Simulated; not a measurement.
# Se4CrNb2, PBE: a self-consistent calculation at fixed positions

Program: an electronic-structure code (development build), plane waves with its own PAW datasets. The cell is disordered. It was generated, and needn't be a real material.

## Input

Lengths are in Å, energies in eV and positions fractional. Keys for the starting density, mixing and convergence are left out.

```yaml
crystal:
  lattice:
    - [6.127673, -0.102999, -0.568925]
    - [-0.621669, 5.190077, 1.258492]
    - [0.088758, 0.448866, 4.857889]
  atoms:
    - { symbol: Se, position: [0.153091, 0.214604, 0.036796] }
    - { symbol: Se, position: [0.551553, 0.435878, 0.101496] }
    - { symbol: Cr, position: [0.757113, 0.913053, 0.200744] }
    - { symbol: Se, position: [0.484372, 0.918167, 0.615513] }
    - { symbol: Se, position: [0.95496, 0.88086, 0.729103] }
    - { symbol: Nb, position: [0.788605, 0.375733, 0.645664] }
    - { symbol: Nb, position: [0.201211, 0.659476, 0.258221] }
kpoints:
  mp_grid: { grid: [3, 4, 4], shift: [0.5, 0.0, 0.5] }
magnetization:
  spin_polarized: false
scf:
  occupations: { method: fermi_dirac }
  lower_state_search: "off"
hamiltonian:
  pseudopotentials: { kind: paw }
  xc: pbe
basis:
  ecutwfc: 420
```

## Result

- Free energy: -34356.2286 eV per cell, -4908.0327 eV per atom (its zero depends on the PAW datasets)
- Energy extrapolated to zero smearing: -34356.0729 eV per cell
- Valence electrons: 104
- k-points at the start of the run: 24
- Spin: not polarised

Electrons near each atom are the smooth valence density's integral over a sphere (radii in Å: Se 1.40, Cr 1.40, Nb 1.40). The spheres may overlap, only waves up to 11 Å⁻¹ are summed, and the values aren't ionic charges.

| Atom | Electrons |
|---|---|
| Se 1 | 15.00 |
| Se 2 | 14.97 |
| Cr 3 | 13.01 |
| Se 4 | 14.90 |
| Se 5 | 14.98 |
| Nb 6 | 11.02 |
| Nb 7 | 10.94 |

Long-wave Fourier components of the smooth valence density, as its integral over the cell times exp(-iG·r), in electrons:

| h k l | d, Å | Re | Im |
|---|---|---|---|
| 1 0 0 | 6.080 | 0.59 | 8.07 |
| 0 1 0 | 5.047 | 10.1 | 4.90 |
| 0 0 1 | 4.621 | 9.15 | -1.92 |
| 1 -1 0 | 4.173 | 11.1 | 2.54 |
| 0 1 1 | 4.108 | -9.99 | -3.03 |
| 1 0 -1 | 3.731 | 10.5 | -14.9 |
| 1 1 0 | 3.647 | 4.35 | 3.75 |
| 1 -1 -1 | 3.642 | 19.4 | 8.02 |
| 1 0 1 | 3.630 | -2.62 | 0.04 |
| 1 1 1 | 3.207 | 15.8 | -0.23 |
| 2 0 0 | 3.040 | 4.02 | -8.71 |
| 0 1 -1 | 2.976 | -6.46 | -26.3 |
| 2 -1 0 | 2.777 | 17.9 | 3.79 |
| 1 -1 1 | 2.741 | 35.6 | -6.85 |

This state isn't known to be the ground state.
